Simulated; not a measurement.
# As2Fe2Li2, PBE: a self-consistent calculation at fixed positions

Program: an electronic-structure code (development build), plane waves with its own PAW datasets. The cell is strained, with displaced atoms. It was generated, and needn't be a real material.

## Input

Lengths are in Å, energies in eV and positions fractional. Keys for the starting density, mixing and convergence are left out.

```yaml
crystal:
  lattice:
    - [3.711637, 0.015087, -0.015791]
    - [0.015087, 3.740054, -0.009516]
    - [-0.026467, -0.015949, 6.200581]
  atoms:
    - { symbol: As, position: [0.254039, 0.2722, 0.236635] }
    - { symbol: As, position: [0.761352, 0.726549, 0.764694] }
    - { symbol: Fe, position: [0.732997, 0.254718, 0.995541] }
    - { symbol: Fe, position: [0.298772, 0.724682, 0.996079] }
    - { symbol: Li, position: [0.260093, 0.247261, 0.648989] }
    - { symbol: Li, position: [0.751657, 0.758633, 0.330483] }
kpoints:
  mp_grid: { grid: [5, 5, 3], shift: [0.0, 0.0, 0.5] }
magnetization:
  spin_polarized: false
scf:
  occupations: { method: fermi_dirac }
  lower_state_search: "off"
hamiltonian:
  pseudopotentials: { kind: paw }
  xc: pbe
basis:
  ecutwfc: 420
```

## Result

- Free energy: -19084.8739 eV per cell, -3180.8123 eV per atom (its zero depends on the PAW datasets)
- Energy extrapolated to zero smearing: -19084.7975 eV per cell
- Valence electrons: 68
- k-points at the start of the run: 38
- Spin: not polarised

Electrons near each atom are the smooth valence density's integral over a sphere (radii in Å: As 1.40, Fe 1.40, Li 1.40). The spheres may overlap, only waves up to 11 Å⁻¹ are summed, and the values aren't ionic charges.

| Atom | Electrons |
|---|---|
| As 1 | 14.42 |
| As 2 | 14.47 |
| Fe 3 | 16.14 |
| Fe 4 | 16.18 |
| Li 5 | 2.84 |
| Li 6 | 2.86 |

Long-wave Fourier components of the smooth valence density, as its integral over the cell times exp(-iG·r), in electrons:

| h k l | d, Å | Re | Im |
|---|---|---|---|
| 0 0 1 | 6.200 | 29.0 | 0.58 |
| 0 1 0 | 3.740 | -5.55 | -0.17 |
| 1 0 0 | 3.711 | -4.82 | 0.50 |
| 0 1 -1 | 3.210 | 14.8 | 0.37 |
| 1 0 -1 | 3.196 | 12.9 | 0.02 |
| 0 1 1 | 3.195 | -19.9 | -0.05 |
| 1 0 1 | 3.173 | -22.3 | 1.55 |
| 0 0 2 | 3.100 | 1.46 | 1.20 |
| 1 1 0 | 2.645 | -0.71 | 0.26 |
| 1 -1 0 | 2.624 | 1.67 | 2.30 |
| 1 1 -1 | 2.442 | 18.0 | -1.29 |
| 1 1 1 | 2.425 | 22.1 | -0.19 |
| 1 -1 -1 | 2.418 | -21.9 | 3.83 |
| 1 -1 1 | 2.414 | -16.0 | 2.30 |

This state isn't known to be the ground state.
